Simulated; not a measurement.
# VIr, a composed functional: a self-consistent calculation at fixed positions

Program: an electronic-structure code (development build), plane waves with its own PAW datasets. The cell is a known structure type with other elements put in, then strained and with its atoms displaced. It was generated, and needn't be a real material.

## Input

Lengths are in Å, energies in eV and positions fractional. Keys for the starting density, mixing and convergence are left out.

```yaml
crystal:
  lattice:
    - [3.034163, 0.038234, -0.007329]
    - [0.038234, 3.035336, -0.004194]
    - [-0.007329, -0.004194, 2.971749]
  atoms:
    - { symbol: V, position: [0.556525, 0.419063, 0.558669] }
    - { symbol: Ir, position: [0.022462, 0.972198, 0.077438] }
kpoints:
  mp_grid: { grid: [4, 4, 4], shift: [0, 0, 0] }
magnetization:
  spin_polarized: false
scf:
  occupations: { method: gaussian, width: 0.0819 }
hamiltonian:
  pseudopotentials: { kind: paw }
  xc: { preset: r2scan0, exx: 0.272 }
basis:
  ecutwfc: 500
```

## Result

The hybrid ran on the mesh above. Its free energy and density were then corrected to a 6×6×6 mesh, by adding the change that an r2SCAN run showed between the two meshes.

- Free energy: -14859.5250 eV per cell, -7429.7625 eV per atom (its zero depends on the PAW datasets)
- Valence electrons: 30
- k-points at the start of the run: 36
- Spin: not polarised

Electrons near each atom are the smooth valence density's integral over a sphere (radii in Å: V 1.40, Ir 1.40). The spheres may overlap, only waves up to 11 Å⁻¹ are summed, and the values aren't ionic charges.

| Atom | Electrons |
|---|---|
| V 1 | 12.62 |
| Ir 2 | 16.29 |

Long-wave Fourier components of the smooth valence density, as its integral over the cell times exp(-iG·r), in electrons:

| h k l | d, Å | Re | Im |
|---|---|---|---|
| 0 1 0 | 3.035 | 2.62 | -2.38 |
| 1 0 0 | 3.033 | 2.13 | 1.53 |
| 0 0 1 | 2.972 | 1.07 | -1.69 |
| 1 1 0 | 2.173 | 12.6 | 1.16 |
| 1 0 -1 | 2.128 | 11.9 | 2.21 |
| 0 1 -1 | 2.126 | 8.81 | 8.48 |
| 0 1 1 | 2.120 | 11.9 | -1.09 |
| 1 -1 0 | 2.119 | 9.77 | -6.46 |
| 1 0 1 | 2.118 | 9.52 | -7.61 |
| 1 1 -1 | 1.759 | -0.41 | -0.24 |
| 1 1 1 | 1.750 | -0.81 | -0.84 |
| 1 -1 -1 | 1.726 | -0.06 | 2.91 |
| 1 -1 1 | 1.724 | 1.31 | 1.43 |
| 0 2 0 | 1.517 | 4.67 | 4.13 |

This state isn't known to be the ground state.
